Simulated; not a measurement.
# Rb2PtCl5P, r2SCAN: a self-consistent calculation at fixed positions

Program: an electronic-structure code (development build), plane waves with its own PAW datasets. The cell is a crystal's, with a point defect. It was generated, and needn't be a real material.

## Input

Lengths are in Å, energies in eV and positions fractional. Keys for the starting density, mixing and convergence are left out.

```yaml
crystal:
  lattice:
    - [0.033942, 5.137577, 5.009885]
    - [4.866947, 0.030161, 5.013666]
    - [4.765186, 5.039597, 0.131922]
  atoms:
    - { symbol: Rb, position: [0.205234, 0.27951, 0.256123] }
    - { symbol: Rb, position: [0.744859, 0.724443, 0.790913] }
    - { symbol: Pt, position: [0.003639, 0.995531, 0.986248] }
    - { symbol: Cl, position: [0.749078, 0.256489, 0.223406] }
    - { symbol: Cl, position: [0.223154, 0.76945, 0.238658] }
    - { symbol: Cl, position: [0.232969, 0.78148, 0.715036] }
    - { symbol: Cl, position: [0.762411, 0.241875, 0.796649] }
    - { symbol: Cl, position: [0.21965, 0.286036, 0.725233] }
    - { symbol: P, position: [0.780954, 0.76133, 0.23774] }
kpoints:
  mp_grid: { grid: [3, 3, 3], shift: [0.5, 0.5, 0.0] }
magnetization:
  spin_polarized: false
scf:
  occupations: { method: fermi_dirac }
  lower_state_search: "off"
hamiltonian:
  pseudopotentials: { kind: paw }
  xc: r2scan
basis:
  ecutwfc: 500
```

## Result

- Free energy: -25278.3291 eV per cell, -2808.7032 eV per atom (its zero depends on the PAW datasets)
- Energy extrapolated to zero smearing: -25278.2186 eV per cell
- Valence electrons: 76
- k-points at the start of the run: 14
- Spin: not polarised

Electrons near each atom are the smooth valence density's integral over a sphere (radii in Å: Rb 1.40, Pt 1.40, Cl 1.28, P 1.39). The spheres may overlap, only waves up to 11 Å⁻¹ are summed, and the values aren't ionic charges.

| Atom | Electrons |
|---|---|
| Rb 1 | 7.46 |
| Rb 2 | 7.47 |
| Pt 3 | 17.22 |
| Cl 4 | 6.21 |
| Cl 5 | 6.22 |
| Cl 6 | 6.23 |
| Cl 7 | 6.34 |
| Cl 8 | 6.23 |
| P 9 | 4.24 |

Long-wave Fourier components of the smooth valence density, as its integral over the cell times exp(-iG·r), in electrons:

| h k l | d, Å | Re | Im |
|---|---|---|---|
| 1 1 1 | 5.774 | 18.4 | -1.11 |
| 0 1 0 | 5.731 | 13.8 | -1.74 |
| 1 0 0 | 5.717 | 20.9 | -2.13 |
| 0 0 1 | 5.572 | 17.7 | 2.91 |
| 1 0 1 | 5.072 | 10.7 | 5.72 |
| 1 1 0 | 4.943 | 14.8 | -1.21 |
| 0 1 1 | 4.797 | 10.3 | 0.97 |
| 2 1 1 | 3.587 | 16.0 | 4.02 |
| 1 -1 0 | 3.510 | 11.1 | 0.26 |
| 0 1 -1 | 3.495 | 15.0 | -0.56 |
| 1 2 1 | 3.492 | 15.1 | 1.21 |
| 1 1 2 | 3.461 | 12.2 | 0.51 |
| 1 0 -1 | 3.395 | 14.6 | 4.47 |
| 2 0 1 | 3.061 | 8.21 | -1.10 |

This state isn't known to be the ground state.
